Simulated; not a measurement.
# Bi4Te2Se4, r2SCAN: a self-consistent calculation at fixed positions

Program: an electronic-structure code (development build), plane waves with its own PAW datasets. The cell is a crystal's, with a point defect. It was generated, and needn't be a real material.

## Input

Lengths are in Å, energies in eV and positions fractional. Keys for the starting density, mixing and convergence are left out.

```yaml
crystal:
  lattice:
    - [6.212473, 3.584645, 0.02222]
    - [-2.106597, 3.646604, -0.01779]
    - [2.117272, 1.174004, 9.733587]
  atoms:
    - { symbol: Bi, position: [0.097658, 0.493695, 0.193217] }
    - { symbol: Bi, position: [0.602863, 0.009738, 0.185361] }
    - { symbol: Bi, position: [0.386032, 0.979018, 0.806385] }
    - { symbol: Bi, position: [0.911114, 0.500331, 0.779704] }
    - { symbol: Te, position: [0.309491, 0.468307, 0.612796] }
    - { symbol: Se, position: [0.780921, 0.970566, 0.631705] }
    - { symbol: Se, position: [0.215434, 0.98769, 0.365156] }
    - { symbol: Se, position: [0.699539, 0.510669, 0.36729] }
    - { symbol: Se, position: [0.985655, 0.034333, 0.995317] }
    - { symbol: Te, position: [0.477107, 0.487586, 0.015888] }
kpoints:
  mp_grid: { grid: [3, 4, 2], shift: [0.5, 0.5, 0.0] }
magnetization:
  spin_polarized: false
scf:
  occupations: { method: gaussian, width: 0.134 }
  lower_state_search: "off"
hamiltonian:
  pseudopotentials: { kind: paw }
  xc: r2scan
basis:
  ecutwfc: 500
```

## Result

- Free energy: -85548.9630 eV per cell, -8554.8963 eV per atom (its zero depends on the PAW datasets)
- Energy extrapolated to zero smearing: -85548.9630 eV per cell
- Valence electrons: 156
- k-points at the start of the run: 12
- Spin: not polarised

Electrons near each atom are the smooth valence density's integral over a sphere (radii in Å: Bi 1.40, Te 1.40, Se 1.40). The spheres may overlap, only waves up to 11 Å⁻¹ are summed, and the values aren't ionic charges.

| Atom | Electrons |
|---|---|
| Bi 1 | 12.66 |
| Bi 2 | 12.69 |
| Bi 3 | 12.71 |
| Bi 4 | 12.68 |
| Te 5 | 14.07 |
| Se 6 | 14.89 |
| Se 7 | 14.88 |
| Se 8 | 14.89 |
| Se 9 | 15.00 |
| Te 10 | 14.26 |

Long-wave Fourier components of the smooth valence density, as its integral over the cell times exp(-iG·r), in electrons:

| h k l | d, Å | Re | Im |
|---|---|---|---|
| 0 0 1 | 9.726 | 5.70 | -1.97 |
| 1 0 0 | 6.955 | -1.70 | -1.13 |
| 1 0 1 | 6.452 | 0.67 | 1.19 |
| 1 0 -1 | 5.098 | 3.57 | -4.20 |
| 0 0 2 | 4.863 | -11.4 | -4.77 |
| 1 0 2 | 4.540 | 2.07 | -0.39 |
| 0 1 0 | 4.211 | 1.81 | -1.46 |
| 0 1 -1 | 3.877 | 4.21 | -7.45 |
| 0 1 1 | 3.853 | 2.14 | -1.63 |
| 1 1 0 | 3.605 | 2.18 | -0.53 |
| 1 -1 0 | 3.600 | 8.15 | 2.20 |
| 1 0 -2 | 3.594 | -6.23 | -4.32 |
| 2 0 1 | 3.562 | 2.74 | 4.19 |
| 1 -1 1 | 3.533 | -11.0 | 7.30 |

This state isn't known to be the ground state.
